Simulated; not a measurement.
# Er2Lu2Se6, PBE +U: a self-consistent calculation at fixed positions

Program: an electronic-structure code (development build), plane waves with its own PAW datasets. The cell is a known structure type with other elements put in, at an estimated volume. It was generated, and needn't be a real material.

## Input

Lengths are in Å, energies in eV and positions fractional. Keys for the starting density, mixing and convergence are left out.

```yaml
crystal:
  lattice:
    - [3.931303, 0.0, 0.0]
    - [1.965651, -6.37811, 0.0]
    - [0.0, 0.0, -9.682988]
  atoms:
    - { symbol: Er, position: [0.74823, 0.50354, 0.75] }
    - { symbol: Er, position: [0.25177, 0.49646, 0.25] }
    - { symbol: Lu, position: [0.0, 0.0, 0.0] }
    - { symbol: Lu, position: [0.0, 0.0, 0.5] }
    - { symbol: Se, position: [0.35622, 0.28756, 0.93766] }
    - { symbol: Se, position: [0.64378, 0.71244, 0.43766] }
    - { symbol: Se, position: [0.64378, 0.71244, 0.06234] }
    - { symbol: Se, position: [0.35622, 0.28756, 0.56234] }
    - { symbol: Se, position: [0.08646, 0.82708, 0.75] }
    - { symbol: Se, position: [0.91354, 0.17292, 0.25] }
kpoints:
  mp_grid: { grid: [5, 3, 2], shift: [0.0, 0.5, 0.5] }
magnetization:
  spin_polarized: false
scf:
  occupations: { method: fermi_dirac }
hamiltonian:
  pseudopotentials: { kind: paw }
  xc: pbe
  hubbard:
    projectors: all-electron-ortho-atomic
    sites: [{ species: Lu, l: f, u_eff: 5.22 }]
basis:
  ecutwfc: 420
```

## Result

- Free energy: -86468.1268 eV per cell, -8646.8127 eV per atom (its zero depends on the PAW datasets)
- Energy extrapolated to zero smearing: -86467.4984 eV per cell
- Valence electrons: 190
- k-points at the start of the run: 8
- Spin: not polarised

Electrons near each atom are the smooth valence density's integral over a sphere (radii in Å: Er 1.40, Lu 1.40, Se 1.40). The spheres may overlap, only waves up to 11 Å⁻¹ are summed, and the values aren't ionic charges.

| Atom | Electrons |
|---|---|
| Er 1 | 19.90 |
| Er 2 | 19.90 |
| Lu 3 | 22.98 |
| Lu 4 | 22.98 |
| Se 5 | 15.12 |
| Se 6 | 15.12 |
| Se 7 | 15.12 |
| Se 8 | 15.12 |
| Se 9 | 15.23 |
| Se 10 | 15.23 |

Eigenvalues of the Hubbard occupation matrices (for one spin):

- Lu 3 4f: 1.00 1.00 1.00 1.00 1.00 1.00 1.00
- Lu 4 4f: 1.00 1.00 1.00 1.00 1.00 1.00 1.00

Long-wave Fourier components of the smooth valence density, as its integral over the cell times exp(-iG·r), in electrons:

| h k l | d, Å | Re | Im |
|---|---|---|---|
| 0 1 0 | 6.378 | 5.88 | 0.00 |
| 0 1 1 | 5.326 | -4.89 | 0.00 |
| 0 1 -1 | 5.326 | 4.89 | 0.00 |
| 0 0 2 | 4.841 | 17.1 | 0.00 |
| 0 1 2 | 3.856 | 52.0 | 0.00 |
| 0 1 -2 | 3.856 | 52.0 | 0.00 |
| 1 0 0 | 3.757 | 28.5 | 0.00 |
| 1 1 0 | 3.757 | 28.5 | 0.00 |
| 1 0 1 | 3.502 | -4.88 | 0.00 |
| 1 0 -1 | 3.502 | 4.88 | 0.00 |
| 1 1 1 | 3.502 | 4.88 | 0.00 |
| 1 1 -1 | 3.502 | -4.88 | 0.00 |
| 0 2 0 | 3.189 | 12.3 | 0.00 |
| 0 2 1 | 3.029 | -24.5 | 0.00 |

This state isn't known to be the ground state.
